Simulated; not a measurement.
# PIn, PBE: a self-consistent calculation at fixed positions

Program: an electronic-structure code (development build), plane waves with its own PAW datasets. The cell is a known structure type with other elements put in, then strained and with its atoms displaced. It was generated, and needn't be a real material.

## Input

Lengths are in Å, energies in eV and positions fractional. Keys for the starting density, mixing and convergence are left out.

```yaml
crystal:
  lattice:
    - [0.002455, 2.774654, 2.797423]
    - [2.8555, 0.025788, 2.774091]
    - [2.949043, 2.844864, -0.067755]
  atoms:
    - { symbol: P, position: [0.222489, 0.22013, 0.280068] }
    - { symbol: In, position: [0.006389, 0.988812, 0.992482] }
kpoints:
  mp_grid: { grid: [6, 6, 5], shift: [0.5, 0.5, 0.0] }
magnetization:
  spin_polarized: false
scf:
  occupations: { method: fermi_dirac, width: 0.0257 }
  lower_state_search: "off"
hamiltonian:
  pseudopotentials: { kind: paw }
  xc: pbe
basis:
  ecutwfc: 420
```

## Result

- Free energy: -6353.6849 eV per cell, -3176.8425 eV per atom (its zero depends on the PAW datasets)
- Energy extrapolated to zero smearing: -6353.6849 eV per cell
- Valence electrons: 18
- k-points at the start of the run: 90
- Spin: not polarised

Electrons near each atom are the smooth valence density's integral over a sphere (radii in Å: P 1.39, In 1.40). The spheres may overlap, only waves up to 11 Å⁻¹ are summed, and the values aren't ionic charges.

| Atom | Electrons |
|---|---|
| P 1 | 4.77 |
| In 2 | 11.74 |

Long-wave Fourier components of the smooth valence density, as its integral over the cell times exp(-iG·r), in electrons:

| h k l | d, Å | Re | Im |
|---|---|---|---|
| 0 0 1 | 3.366 | 7.85 | -1.91 |
| 1 1 1 | 3.261 | 7.69 | 2.79 |
| 1 0 0 | 3.256 | 8.44 | -2.45 |
| 0 1 0 | 3.223 | 8.38 | -1.53 |
| 0 1 1 | 2.899 | 5.58 | 0.86 |
| 1 1 0 | 2.818 | 5.67 | -0.33 |
| 1 0 1 | 2.795 | 5.56 | 0.07 |
| 1 0 -1 | 2.053 | 5.27 | -0.32 |
| 1 1 2 | 2.047 | 5.22 | 0.61 |
| 0 1 -1 | 2.000 | 5.03 | 0.20 |
| 1 2 1 | 1.990 | 4.93 | 0.79 |
| 1 -1 0 | 1.980 | 4.93 | -0.53 |
| 2 1 1 | 1.970 | 4.90 | 0.25 |
| 0 1 2 | 1.772 | 3.82 | 0.64 |

This state isn't known to be the ground state.
